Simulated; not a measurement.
# Fe6Ge6Mg, r2SCAN: a self-consistent calculation at fixed positions

Program: an electronic-structure code (development build), plane waves with its own PAW datasets. The cell is a slab in vacuum. It was generated, and needn't be a real material.

## Input

Lengths are in Å, energies in eV and positions fractional. Keys for the starting density, mixing and convergence are left out.

```yaml
crystal:
  lattice:
    - [9.475592, 0.0, 0.0]
    - [-1.376922, -4.932668, 0.0]
    - [0.0, 0.0, 13.038848]
  atoms:
    - { symbol: Fe, position: [0.0332, 0.746135, 0.22626] }
    - { symbol: Fe, position: [0.053231, 0.262062, 0.252299] }
    - { symbol: Fe, position: [0.149183, 0.619497, 0.084471] }
    - { symbol: Fe, position: [0.571078, 0.819419, 0.248518] }
    - { symbol: Fe, position: [0.639804, 0.122908, 0.070751] }
    - { symbol: Fe, position: [0.685342, 0.609807, 0.099589] }
    - { symbol: Ge, position: [0.88594, 0.484146, 0.12937] }
    - { symbol: Ge, position: [0.799234, 0.955255, 0.224383] }
    - { symbol: Mg, position: [0.94509, 0.031067, 0.023693] }
    - { symbol: Ge, position: [0.238843, 0.150306, 0.135887] }
    - { symbol: Ge, position: [0.465992, 0.264128, 0.220454] }
    - { symbol: Ge, position: [0.255639, 0.668185, 0.279637] }
    - { symbol: Ge, position: [0.40791, 0.786652, 0.07125] }
kpoints:
  mp_grid: { grid: [2, 4, 1], shift: [0.5, 0.0, 0.0] }
magnetization:
  spin_polarized: false
scf:
  occupations: { method: fermi_dirac, width: 0.048 }
  lower_state_search: "off"
hamiltonian:
  pseudopotentials: { kind: paw }
  xc: r2scan
basis:
  ecutwfc: 500
```

## Result

- Free energy: -54641.6086 eV per cell, -4203.2007 eV per atom (its zero depends on the PAW datasets)
- Energy extrapolated to zero smearing: -54641.5232 eV per cell
- Valence electrons: 190
- k-points at the start of the run: 4
- Spin: not polarised

Electrons near each atom are the smooth valence density's integral over a sphere (radii in Å: Fe 1.40, Ge 1.40, Mg 1.40). The spheres may overlap, only waves up to 11 Å⁻¹ are summed, and the values aren't ionic charges.

| Atom | Electrons |
|---|---|
| Fe 1 | 16.06 |
| Fe 2 | 15.58 |
| Fe 3 | 15.62 |
| Fe 4 | 15.62 |
| Fe 5 | 15.44 |
| Fe 6 | 15.71 |
| Ge 7 | 13.48 |
| Ge 8 | 13.21 |
| Mg 9 | 8.71 |
| Ge 10 | 12.96 |
| Ge 11 | 12.80 |
| Ge 12 | 12.83 |
| Ge 13 | 12.82 |

Long-wave Fourier components of the smooth valence density, as the integral over the cell of the density times exp(-iG·r), in electrons:

| h k l | d, Å | Re | Im |
|---|---|---|---|
| 0 0 1 | 13.039 | 85.0 | -139 |
| 1 0 0 | 9.127 | 8.12 | -0.09 |
| 1 0 1 | 7.477 | -3.52 | 1.21 |
| 1 0 -1 | 7.477 | 4.40 | 16.3 |
| 0 0 2 | 6.519 | -44.2 | -84.7 |
| 1 0 2 | 5.305 | 0.53 | 9.20 |
| 1 0 -2 | 5.305 | -17.7 | 9.32 |
| 0 1 0 | 4.933 | 4.03 | 22.3 |
| 1 -1 0 | 4.929 | -15.7 | 15.5 |
| 0 1 1 | 4.614 | 17.6 | 6.21 |
| 0 1 -1 | 4.614 | -15.2 | 7.99 |
| 1 -1 1 | 4.611 | -0.56 | 4.57 |
| 1 -1 -1 | 4.611 | -22.8 | -9.47 |
| 2 0 0 | 4.563 | 6.11 | -22.9 |

This state isn't known to be the ground state. Spin polarisation was switched off, and a magnetic state may lie much lower.
